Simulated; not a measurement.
# Al4Hg2Se8, PBE: a self-consistent calculation at fixed positions

Program: an electronic-structure code (development build), plane waves with its own PAW datasets. The cell is a slab in vacuum. It was generated, and needn't be a real material.

## Input

Lengths are in Å, energies in eV and positions fractional. Keys for the starting density, mixing and convergence are left out.

```yaml
crystal:
  lattice:
    - [8.258812, 0.0, 0.0]
    - [0.016036, -6.859741, 0.0]
    - [0.0, 0.0, 19.10680964]
  atoms:
    - { symbol: Al, position: [0.599299, 0.718146, 0.44445983] }
    - { symbol: Al, position: [0.1096, 0.047729, 0.60326452] }
    - { symbol: Hg, position: [0.286869, 0.227756, 0.44410708] }
    - { symbol: Hg, position: [0.759711, 0.561744, 0.61851628] }
    - { symbol: Se, position: [0.600663, 0.432704, 0.38223102] }
    - { symbol: Se, position: [0.079981, 0.792284, 0.56971902] }
    - { symbol: Se, position: [0.296291, 0.830675, 0.38148372] }
    - { symbol: Se, position: [0.787715, 0.191233, 0.55593399] }
    - { symbol: Se, position: [0.061321, 0.438796, 0.38748924] }
    - { symbol: Se, position: [0.537727, 0.78663, 0.56504383] }
    - { symbol: Se, position: [0.816104, 0.872321, 0.41627081] }
    - { symbol: Se, position: [0.298654, 0.253042, 0.57088213] }
    - { symbol: Al, position: [0.81872, 0.233387, 0.42481303] }
    - { symbol: Al, position: [0.357718, 0.603442, 0.61066489] }
kpoints:
  mp_grid: { grid: [2, 3, 1], shift: [0.0, 0.5, 0.0] }
magnetization:
  spin_polarized: false
scf:
  occupations: { method: fermi_dirac }
hamiltonian:
  pseudopotentials: { kind: paw }
  xc: pbe
basis:
  ecutwfc: 420
efield:
  axis: 3
  dipole_correction: true
```

## Result

- Free energy: -73528.3901 eV per cell, -5252.0279 eV per atom (its zero depends on the PAW datasets)
- Energy extrapolated to zero smearing: -73528.2363 eV per cell
- Valence electrons: 180
- k-points at the start of the run: 4
- Spin: not polarised

Electrons near each atom are the smooth valence density's integral over a sphere (radii in Å: Al 1.40, Hg 1.40, Se 1.40). The spheres may overlap, only waves up to 11 Å⁻¹ are summed, and the values aren't ionic charges.

| Atom | Electrons |
|---|---|
| Al 1 | 2.43 |
| Al 2 | 2.94 |
| Hg 3 | 18.57 |
| Hg 4 | 18.49 |
| Se 5 | 15.08 |
| Se 6 | 15.25 |
| Se 7 | 14.66 |
| Se 8 | 14.84 |
| Se 9 | 14.85 |
| Se 10 | 15.24 |
| Se 11 | 15.12 |
| Se 12 | 15.24 |
| Al 13 | 2.04 |
| Al 14 | 2.12 |

Long-wave Fourier components of the smooth valence density, as its integral over the cell times exp(-iG·r), in electrons:

| h k l | d, Å | Re | Im |
|---|---|---|---|
| 0 0 1 | 19.107 | -150 | -6.64 |
| 0 0 2 | 9.553 | 74.7 | 6.37 |
| 1 0 0 | 8.259 | -2.55 | -0.16 |
| 1 0 1 | 7.581 | -10.9 | 2.26 |
| 1 0 -1 | 7.581 | 15.2 | 1.09 |
| 0 1 0 | 6.860 | -11.5 | 1.59 |
| 0 1 1 | 6.456 | -0.98 | 1.99 |
| 0 1 -1 | 6.456 | 10.1 | 0.75 |
| 0 0 3 | 6.369 | 8.78 | 3.12 |
| 1 0 2 | 6.248 | 17.1 | -5.17 |
| 1 0 -2 | 6.248 | -20.1 | -5.06 |
| 0 1 2 | 5.572 | 20.3 | -9.89 |
| 0 1 -2 | 5.572 | 2.06 | -6.59 |
| 1 1 0 | 5.283 | -12.7 | -12.7 |

This state isn't known to be the ground state.
